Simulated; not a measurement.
# BrI2NLi6, r2SCAN: a self-consistent calculation at fixed positions

Program: an electronic-structure code (development build), plane waves with its own PAW datasets. The cell is strained, with displaced atoms. It was generated, and needn't be a real material.

## Input

Lengths are in Å, energies in eV and positions fractional. Keys for the starting density, mixing and convergence are left out.

```yaml
crystal:
  lattice:
    - [0.076441, 4.625849, 4.540384]
    - [4.713662, 0.025889, 4.590936]
    - [4.737923, 4.700662, 0.001628]
  atoms:
    - { symbol: Br, position: [0.978068, 0.997802, 0.015438] }
    - { symbol: I, position: [0.748195, 0.736995, 0.753998] }
    - { symbol: I, position: [0.236161, 0.256779, 0.244772] }
    - { symbol: "N", position: [0.487894, 0.506818, 0.520107] }
    - { symbol: Li, position: [0.696457, 0.312477, 0.679179] }
    - { symbol: Li, position: [0.667577, 0.284394, 0.344091] }
    - { symbol: Li, position: [0.331838, 0.663581, 0.324755] }
    - { symbol: Li, position: [0.325629, 0.677398, 0.67818] }
    - { symbol: Li, position: [0.662488, 0.693237, 0.329545] }
    - { symbol: Li, position: [0.310589, 0.318005, 0.698829] }
kpoints:
  mp_grid: { grid: [4, 4, 4], shift: [0.5, 0.5, 0.5] }
magnetization:
  spin_polarized: false
scf:
  occupations: { method: cold, width: 0.0144 }
  lower_state_search: "off"
hamiltonian:
  pseudopotentials: { kind: paw }
  xc: r2scan
basis:
  ecutwfc: 500
```

## Result

- Free energy: -19473.0275 eV per cell, -1947.3027 eV per atom (its zero depends on the PAW datasets)
- Energy extrapolated to zero smearing: -19473.0275 eV per cell
- Valence electrons: 64
- k-points at the start of the run: 32
- Spin: not polarised

Electrons near each atom are the smooth valence density's integral over a sphere (radii in Å: Br 1.40, I 1.40, N 1.02, Li 1.40). The spheres may overlap, only waves up to 11 Å⁻¹ are summed, and the values aren't ionic charges.

| Atom | Electrons |
|---|---|
| Br 1 | 6.12 |
| I 2 | 15.12 |
| I 3 | 15.12 |
| N 4 | 5.24 |
| Li 5 | 3.43 |
| Li 6 | 3.02 |
| Li 7 | 3.67 |
| Li 8 | 4.08 |
| Li 9 | 3.68 |
| Li 10 | 3.58 |

Long-wave Fourier components of the smooth valence density, as its integral over the cell times exp(-iG·r), in electrons:

| h k l | d, Å | Re | Im |
|---|---|---|---|
| 1 1 1 | 5.389 | -5.29 | 0.79 |
| 0 0 1 | 5.387 | -5.03 | 0.47 |
| 0 1 0 | 5.351 | -6.81 | -0.02 |
| 1 0 0 | 5.273 | -4.83 | 0.37 |
| 0 1 1 | 4.686 | -11.2 | -2.31 |
| 1 0 1 | 4.649 | -10.9 | -1.42 |
| 1 1 0 | 4.564 | -11.1 | -0.52 |
| 1 1 2 | 3.337 | 28.6 | 0.23 |
| 1 2 1 | 3.289 | 27.7 | 1.49 |
| 0 1 -1 | 3.275 | 28.0 | 1.42 |
| 1 -1 0 | 3.265 | 28.0 | 2.66 |
| 1 0 -1 | 3.251 | 28.4 | 1.72 |
| 2 1 1 | 3.240 | 27.7 | 3.73 |
| 1 2 2 | 2.840 | -1.02 | 1.43 |

This state isn't known to be the ground state.
